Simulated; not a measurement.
# Si2O6Na4, PBE: a self-consistent calculation at fixed positions

Program: an electronic-structure code (development build), plane waves with its own PAW datasets. The cell is strained, with displaced atoms. It was generated, and needn't be a real material.

## Input

Lengths are in Å, energies in eV and positions fractional. Keys for the starting density, mixing and convergence are left out.

```yaml
crystal:
  lattice:
    - [0.000909, 6.074729, -0.016128]
    - [5.237631, -3.036577, 0.005354]
    - [0.0025, 0.012887, -4.868731]
  atoms:
    - { symbol: Si, position: [0.167389, 0.006291, 0.435271] }
    - { symbol: Si, position: [0.832265, 0.007986, 0.938136] }
    - { symbol: O, position: [0.438246, 0.271885, 0.488251] }
    - { symbol: O, position: [0.576561, 0.730436, 0.013081] }
    - { symbol: O, position: [0.165463, 0.752696, 0.515638] }
    - { symbol: O, position: [0.839899, 0.271358, 0.001428] }
    - { symbol: Na, position: [0.513723, 0.338223, 0.981586] }
    - { symbol: Na, position: [0.487592, 0.667808, 0.508383] }
    - { symbol: Na, position: [0.169154, 0.667639, 0.011991] }
    - { symbol: Na, position: [0.837009, 0.356397, 0.488434] }
    - { symbol: O, position: [0.065058, 0.989011, 0.12207] }
    - { symbol: O, position: [0.924344, 0.012923, 0.612888] }
kpoints:
  mp_grid: { grid: [4, 4, 4], shift: [0.0, 0.5, 0.5] }
magnetization:
  spin_polarized: false
scf:
  occupations: { method: fermi_dirac }
  lower_state_search: "off"
hamiltonian:
  pseudopotentials: { kind: paw }
  xc: pbe
basis:
  ecutwfc: 420
```

## Result

- Free energy: -10634.7531 eV per cell, -886.2294 eV per atom (its zero depends on the PAW datasets)
- Energy extrapolated to zero smearing: -10634.7531 eV per cell
- Valence electrons: 80
- k-points at the start of the run: 32
- Spin: not polarised

Electrons near each atom are the smooth valence density's integral over a sphere (radii in Å: Si 1.40, O 0.95, Na 1.40). The spheres may overlap, only waves up to 11 Å⁻¹ are summed, and the values aren't ionic charges.

| Atom | Electrons |
|---|---|
| Si 1 | 7.05 |
| Si 2 | 6.71 |
| O 3 | 5.79 |
| O 4 | 5.78 |
| O 5 | 5.85 |
| O 6 | 5.83 |
| Na 7 | 8.47 |
| Na 8 | 8.44 |
| Na 9 | 8.45 |
| Na 10 | 8.47 |
| O 11 | 5.94 |
| O 12 | 5.91 |

Long-wave Fourier components of the smooth valence density, as the integral over the cell of the density times exp(-iG·r), in electrons:

| h k l | d, Å | Re | Im |
|---|---|---|---|
| 1 0 0 | 5.256 | 0.24 | 0.64 |
| 1 -1 0 | 5.254 | -0.71 | -1.14 |
| 0 1 0 | 5.238 | -3.09 | 0.61 |
| 0 0 1 | 4.869 | -0.24 | -0.50 |
| 1 0 1 | 3.581 | -3.24 | -0.21 |
| 1 -1 1 | 3.579 | -3.57 | 0.44 |
| 0 1 1 | 3.568 | 0.23 | -0.12 |
| 0 1 -1 | 3.564 | -0.65 | 0.21 |
| 1 -1 -1 | 3.564 | 3.65 | -0.36 |
| 1 0 -1 | 3.563 | 3.42 | 1.90 |
| 2 -1 0 | 3.037 | -22.5 | 0.39 |
| 1 1 0 | 3.028 | 27.9 | -1.10 |
| 1 -2 0 | 3.027 | 27.3 | 1.00 |
| 2 0 0 | 2.628 | 12.5 | 0.11 |

This state isn't known to be the ground state.
